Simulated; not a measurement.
# F6KAgPb2, r2SCAN: a self-consistent calculation at fixed positions

Program: an electronic-structure code (development build), plane waves with its own PAW datasets. The cell is a known structure type with other elements put in, then strained and with its atoms displaced. It was generated, and needn't be a real material.

## Input

Lengths are in Å, energies in eV and positions fractional. Keys for the starting density, mixing and convergence are left out.

```yaml
crystal:
  lattice:
    - [-0.021693, 4.454394, 4.472108]
    - [4.193759, 0.006254, 4.444161]
    - [4.183378, 4.416067, 0.016635]
  atoms:
    - { symbol: F, position: [0.754187, 0.238887, 0.240367] }
    - { symbol: F, position: [0.243177, 0.758842, 0.219681] }
    - { symbol: F, position: [0.234088, 0.758495, 0.771657] }
    - { symbol: F, position: [0.766567, 0.238674, 0.751643] }
    - { symbol: F, position: [0.222147, 0.22145, 0.783067] }
    - { symbol: F, position: [0.765129, 0.773024, 0.236101] }
    - { symbol: K, position: [0.485691, 0.512853, 0.516875] }
    - { symbol: Ag, position: [0.996558, 0.997295, 0.007056] }
    - { symbol: Pb, position: [0.242937, 0.259766, 0.25392] }
    - { symbol: Pb, position: [0.743209, 0.746317, 0.747896] }
kpoints:
  mp_grid: { grid: [4, 4, 4], shift: [0.0, 0.5, 0.0] }
magnetization:
  spin_polarized: false
scf:
  occupations: { method: fermi_dirac }
  lower_state_search: "off"
hamiltonian:
  pseudopotentials: { kind: paw }
  xc: r2scan
basis:
  ecutwfc: 500
```

## Result

- Free energy: -37845.5002 eV per cell, -3784.5500 eV per atom (its zero depends on the PAW datasets)
- Energy extrapolated to zero smearing: -37845.4169 eV per cell
- Valence electrons: 98
- k-points at the start of the run: 32
- Spin: not polarised

Electrons near each atom are the smooth valence density's integral over a sphere (radii in Å: F 0.96, K 1.40, Ag 1.40, Pb 1.40). The spheres may overlap, only waves up to 11 Å⁻¹ are summed, and the values aren't ionic charges.

| Atom | Electrons |
|---|---|
| F 1 | 6.73 |
| F 2 | 6.72 |
| F 3 | 6.76 |
| F 4 | 6.71 |
| F 5 | 6.72 |
| F 6 | 6.72 |
| K 7 | 8.20 |
| Ag 8 | 18.70 |
| Pb 9 | 11.60 |
| Pb 10 | 11.60 |

Long-wave Fourier components of the smooth valence density, as its integral over the cell times exp(-iG·r), in electrons:

| h k l | d, Å | Re | Im |
|---|---|---|---|
| 1 0 0 | 5.063 | 12.6 | -0.19 |
| 1 1 1 | 5.029 | 14.9 | 0.71 |
| 0 1 0 | 5.022 | 11.9 | 0.89 |
| 0 0 1 | 5.005 | 13.1 | -0.02 |
| 1 1 0 | 4.450 | 15.7 | -0.23 |
| 1 0 1 | 4.432 | 15.3 | -2.21 |
| 0 1 1 | 4.199 | 15.2 | -0.07 |
| 2 1 1 | 3.156 | 23.2 | 0.85 |
| 0 1 -1 | 3.124 | 23.1 | 1.32 |
| 1 -1 0 | 3.060 | 22.0 | 2.25 |
| 1 0 -1 | 3.058 | 22.4 | -0.67 |
| 1 2 1 | 3.050 | 22.4 | -0.24 |
| 1 1 2 | 3.037 | 22.1 | -3.55 |
| 2 1 0 | 2.679 | 4.81 | -0.12 |

This state isn't known to be the ground state.
